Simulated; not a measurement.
# Zn3Sb2, r2SCAN: a self-consistent calculation at fixed positions

Program: an electronic-structure code (development build), plane waves with its own PAW datasets. The cell is a known structure type with other elements put in, at an estimated volume, with no exact symmetry. It was generated, and needn't be a real material.

## Input

Lengths are in Å, energies in eV and positions fractional. Keys for the starting density, mixing and convergence are left out.

```yaml
crystal:
  lattice:
    - [4.62844002, -0.00078024, 0.00026985]
    - [-2.31489514, 4.00879715, 0.00046289]
    - [0.00042651, 0.00109153, 7.31736499]
  atoms:
    - { symbol: Zn, position: [0.3584, 0.705732, 0.639313] }
    - { symbol: Zn, position: [0.674737, 0.331917, 0.384994] }
    - { symbol: Sb, position: [0.298778, 0.662198, 0.223845] }
    - { symbol: Sb, position: [0.664942, 0.34961, 0.765433] }
    - { symbol: Zn, position: [0.994957, 0.012113, 0.016844] }
kpoints:
  mp_grid: { grid: [5, 5, 3], shift: [0.0, 0.0, 0.5] }
magnetization:
  spin_polarized: false
scf:
  occupations: { method: fermi_dirac }
  lower_state_search: "off"
hamiltonian:
  pseudopotentials: { kind: paw }
  xc: r2scan
basis:
  ecutwfc: 500
```

## Result

- Free energy: -22974.3057 eV per cell, -4594.8611 eV per atom (its zero depends on the PAW datasets)
- Energy extrapolated to zero smearing: -22974.2701 eV per cell
- Valence electrons: 66
- k-points at the start of the run: 38
- Spin: not polarised

Electrons near each atom are the smooth valence density's integral over a sphere (radii in Å: Zn 1.40, Sb 1.40). The spheres may overlap, only waves up to 11 Å⁻¹ are summed, and the values aren't ionic charges.

| Atom | Electrons |
|---|---|
| Zn 1 | 10.97 |
| Zn 2 | 10.98 |
| Sb 3 | 13.03 |
| Sb 4 | 13.07 |
| Zn 5 | 10.80 |

Long-wave Fourier components of the smooth valence density, as its integral over the cell times exp(-iG·r), in electrons:

| h k l | d, Å | Re | Im |
|---|---|---|---|
| 0 0 1 | 7.317 | -0.90 | 0.13 |
| 1 -1 0 | 4.009 | -12.7 | -0.88 |
| 0 1 0 | 4.008 | -9.89 | 0.58 |
| 1 0 0 | 4.008 | -9.66 | 0.38 |
| 0 0 2 | 3.659 | -11.3 | -3.25 |
| 0 1 1 | 3.516 | 17.0 | -0.32 |
| 1 -1 -1 | 3.516 | 8.65 | 1.42 |
| 1 -1 1 | 3.516 | 20.6 | 3.07 |
| 1 0 1 | 3.515 | 7.62 | -6.75 |
| 0 1 -1 | 3.515 | 8.07 | 0.84 |
| 1 0 -1 | 3.515 | 21.9 | 2.74 |
| 0 1 2 | 2.703 | 33.9 | -5.88 |
| 1 -1 -2 | 2.703 | -0.37 | 0.76 |
| 1 0 2 | 2.702 | -2.30 | 2.36 |

This state isn't known to be the ground state.
